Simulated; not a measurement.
# TbGaNi3, PBE: a self-consistent calculation at fixed positions

Program: an electronic-structure code (development build), plane waves with its own PAW datasets. The cell is a known structure type with other elements put in, then strained and with its atoms displaced. It was generated, and needn't be a real material.

## Input

Lengths are in Å, energies in eV and positions fractional. Keys for the starting density, mixing and convergence are left out.

```yaml
crystal:
  lattice:
    - [4.150427, 0.033687, -0.029562]
    - [0.033687, 3.867742, 0.050191]
    - [-0.029562, 0.050191, 4.094065]
  atoms:
    - { symbol: Tb, position: [0.991514, 0.99906, 0.991813] }
    - { symbol: Ga, position: [0.506677, 0.509989, 0.50475] }
    - { symbol: Ni, position: [0.004968, 0.502443, 0.499155] }
    - { symbol: Ni, position: [0.510868, 0.987282, 0.50957] }
    - { symbol: Ni, position: [0.483452, 0.513321, 0.003387] }
kpoints:
  mp_grid: { grid: [4, 5, 5], shift: [0.0, 0.0, 0.5] }
magnetization:
  spin_polarized: false
scf:
  occupations: { method: fermi_dirac }
  lower_state_search: "off"
hamiltonian:
  pseudopotentials: { kind: paw }
  xc: pbe
basis:
  ecutwfc: 420
```

## Result

- Free energy: -31237.5125 eV per cell, -6247.5025 eV per atom (its zero depends on the PAW datasets)
- Energy extrapolated to zero smearing: -31237.0621 eV per cell
- Valence electrons: 86
- k-points at the start of the run: 51
- Spin: not polarised

Electrons near each atom are the smooth valence density's integral over a sphere (radii in Å: Tb 1.40, Ga 1.40, Ni 1.38). The spheres may overlap, only waves up to 11 Å⁻¹ are summed, and the values aren't ionic charges.

| Atom | Electrons |
|---|---|
| Tb 1 | 16.99 |
| Ga 2 | 14.77 |
| Ni 3 | 18.16 |
| Ni 4 | 18.57 |
| Ni 5 | 18.23 |

Long-wave Fourier components of the smooth valence density, as its integral over the cell times exp(-iG·r), in electrons:

| h k l | d, Å | Re | Im |
|---|---|---|---|
| 1 0 0 | 4.150 | -11.6 | 0.18 |
| 0 0 1 | 4.093 | -11.7 | 1.57 |
| 0 1 0 | 3.866 | -11.6 | 3.45 |
| 1 0 -1 | 2.936 | 7.05 | -1.40 |
| 1 0 1 | 2.893 | 6.68 | -1.94 |
| 1 1 0 | 2.853 | 6.65 | 0.46 |
| 0 1 1 | 2.847 | 6.71 | 0.81 |
| 1 -1 0 | 2.805 | 6.48 | 5.34 |
| 0 1 -1 | 2.776 | 6.64 | -2.08 |
| 1 1 1 | 2.350 | 37.0 | 1.01 |
| 1 -1 -1 | 2.345 | 36.7 | 0.72 |
| 1 1 -1 | 2.331 | 36.8 | 1.39 |
| 1 -1 1 | 2.284 | 35.7 | 0.35 |
| 2 0 0 | 2.075 | 47.1 | 0.35 |

This state isn't known to be the ground state.
